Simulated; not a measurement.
# Co10La2, PBE: a self-consistent calculation at fixed positions

Program: an electronic-structure code (development build), plane waves with its own PAW datasets. The cell is strained, with displaced atoms. It was generated, and needn't be a real material.

## Input

Lengths are in Å, energies in eV and positions fractional. Keys for the starting density, mixing and convergence are left out.

```yaml
crystal:
  lattice:
    - [2.756169, 4.665514, 0.09733]
    - [-2.432684, 4.566081, 3.943528]
    - [2.589873, -4.482172, 3.951156]
  atoms:
    - { symbol: Co, position: [0.399283, 0.646283, 0.357968] }
    - { symbol: Co, position: [0.318487, 0.156722, 0.82163] }
    - { symbol: Co, position: [0.677459, 0.856821, 0.152944] }
    - { symbol: Co, position: [0.674487, 0.363679, 0.685703] }
    - { symbol: La, position: [0.983492, 0.003957, 0.981141] }
    - { symbol: La, position: [0.007807, 0.503081, 0.521829] }
    - { symbol: Co, position: [0.466059, 0.468232, 0.960689] }
    - { symbol: Co, position: [0.475808, 0.993195, 0.502834] }
    - { symbol: Co, position: [0.554388, 0.206256, 0.304798] }
    - { symbol: Co, position: [0.486579, 0.764793, 0.75142] }
    - { symbol: Co, position: [0.034822, 0.469555, 0.010631] }
    - { symbol: Co, position: [0.041502, 0.962311, 0.484875] }
kpoints:
  mp_grid: { grid: [4, 3, 3], shift: [0.0, 0.0, 0.0] }
magnetization:
  spin_polarized: false
scf:
  occupations: { method: fermi_dirac }
  lower_state_search: "off"
hamiltonian:
  pseudopotentials: { kind: paw }
  xc: pbe
basis:
  ecutwfc: 420
```

## Result

- Free energy: -63758.4027 eV per cell, -5313.2002 eV per atom (its zero depends on the PAW datasets)
- Energy extrapolated to zero smearing: -63757.8949 eV per cell
- Valence electrons: 192
- k-points at the start of the run: 19
- Spin: not polarised

Electrons near each atom are the smooth valence density's integral over a sphere (radii in Å: Co 1.39, La 1.40). The spheres may overlap, only waves up to 11 Å⁻¹ are summed, and the values aren't ionic charges.

| Atom | Electrons |
|---|---|
| Co 1 | 16.70 |
| Co 2 | 16.86 |
| Co 3 | 16.73 |
| Co 4 | 16.77 |
| La 5 | 8.26 |
| La 6 | 8.27 |
| Co 7 | 16.62 |
| Co 8 | 16.76 |
| Co 9 | 16.78 |
| Co 10 | 16.86 |
| Co 11 | 16.54 |
| Co 12 | 16.73 |

Long-wave Fourier components of the smooth valence density, as its integral over the cell times exp(-iG·r), in electrons:

| h k l | d, Å | Re | Im |
|---|---|---|---|
| 0 0 1 | 5.980 | -5.77 | 8.09 |
| 0 1 0 | 5.844 | 4.47 | -1.42 |
| 1 0 0 | 4.671 | -46.8 | -4.10 |
| 1 1 -1 | 4.589 | -49.6 | 6.88 |
| 1 1 0 | 4.543 | -0.62 | -2.73 |
| 0 1 -1 | 4.462 | -39.9 | 1.48 |
| 1 0 -1 | 4.390 | -1.12 | 4.36 |
| 0 1 1 | 3.945 | -14.9 | -14.5 |
| 1 0 1 | 3.232 | 17.1 | -2.33 |
| 1 2 -1 | 3.137 | -11.3 | -1.72 |
| 1 -1 0 | 3.134 | -2.42 | 2.24 |
| 1 1 -2 | 3.124 | 2.96 | -8.91 |
| 1 1 1 | 3.081 | 8.74 | 9.94 |
| 1 2 0 | 3.020 | 2.05 | 1.53 |

This state isn't known to be the ground state.
